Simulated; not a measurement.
# Rb2Sn2Sb2, a composed functional: a self-consistent calculation at fixed positions

Program: an electronic-structure code (development build), plane waves with its own PAW datasets. The cell is a known structure type with other elements put in, at an estimated volume, with no exact symmetry. It was generated, and needn't be a real material.

## Input

Lengths are in Å, energies in eV and positions fractional. Keys for the starting density, mixing and convergence are left out.

```yaml
crystal:
  lattice:
    - [2.25873689, 3.87373776, -0.04496204]
    - [-2.29349934, 3.89380725, -0.00480692]
    - [-0.12130414, -0.0868028, 13.64864944]
  atoms:
    - { symbol: Rb, position: [0.19057, 0.420257, 0.682678] }
    - { symbol: Rb, position: [0.645841, 0.66354, 0.225806] }
    - { symbol: Sn, position: [0.981332, 0.054571, 0.998412] }
    - { symbol: Sn, position: [0.044601, 0.017201, 0.519639] }
    - { symbol: Sb, position: [0.359713, 0.316187, 0.37028] }
    - { symbol: Sb, position: [0.719663, 0.557746, 0.911947] }
kpoints:
  mp_grid: { grid: [5, 5, 2], shift: [0.5, 0.0, 0.0] }
magnetization:
  spin_polarized: false
scf:
  occupations: { method: fermi_dirac }
  lower_state_search: "off"
hamiltonian:
  pseudopotentials: { kind: paw }
  xc: { exchange: r2scan, correlation: pbe }
basis:
  ecutwfc: 500
```

## Result

- Free energy: -31627.6210 eV per cell, -5271.2702 eV per atom (its zero depends on the PAW datasets)
- Energy extrapolated to zero smearing: -31627.5984 eV per cell
- Valence electrons: 76
- k-points at the start of the run: 26
- Spin: not polarised

Electrons near each atom are the smooth valence density's integral over a sphere (radii in Å: Rb 1.40, Sn 1.40, Sb 1.40). The spheres may overlap, only waves up to 11 Å⁻¹ are summed, and the values aren't ionic charges.

| Atom | Electrons |
|---|---|
| Rb 1 | 7.50 |
| Rb 2 | 7.51 |
| Sn 3 | 12.38 |
| Sn 4 | 12.04 |
| Sb 5 | 13.01 |
| Sb 6 | 13.34 |

Long-wave Fourier components of the smooth valence density, as its integral over the cell times exp(-iG·r), in electrons:

| h k l | d, Å | Re | Im |
|---|---|---|---|
| 0 0 1 | 13.646 | 0.33 | -1.83 |
| 0 0 2 | 6.823 | 17.6 | 14.8 |
| 0 0 3 | 4.549 | 11.6 | 11.8 |
| 0 1 0 | 3.942 | -2.96 | -8.25 |
| 1 0 0 | 3.912 | 9.14 | -0.06 |
| 1 1 0 | 3.883 | 5.96 | -8.49 |
| 0 1 1 | 3.797 | -6.38 | 6.97 |
| 1 0 -1 | 3.782 | 4.39 | 10.9 |
| 0 1 -1 | 3.779 | -2.43 | 11.8 |
| 1 1 -1 | 3.748 | -1.17 | -17.7 |
| 1 0 1 | 3.739 | -0.35 | 30.6 |
| 1 1 1 | 3.723 | 8.41 | -14.0 |
| 0 1 2 | 3.427 | 23.7 | -14.7 |
| 1 0 -2 | 3.426 | 22.6 | 13.2 |

This state isn't known to be the ground state.
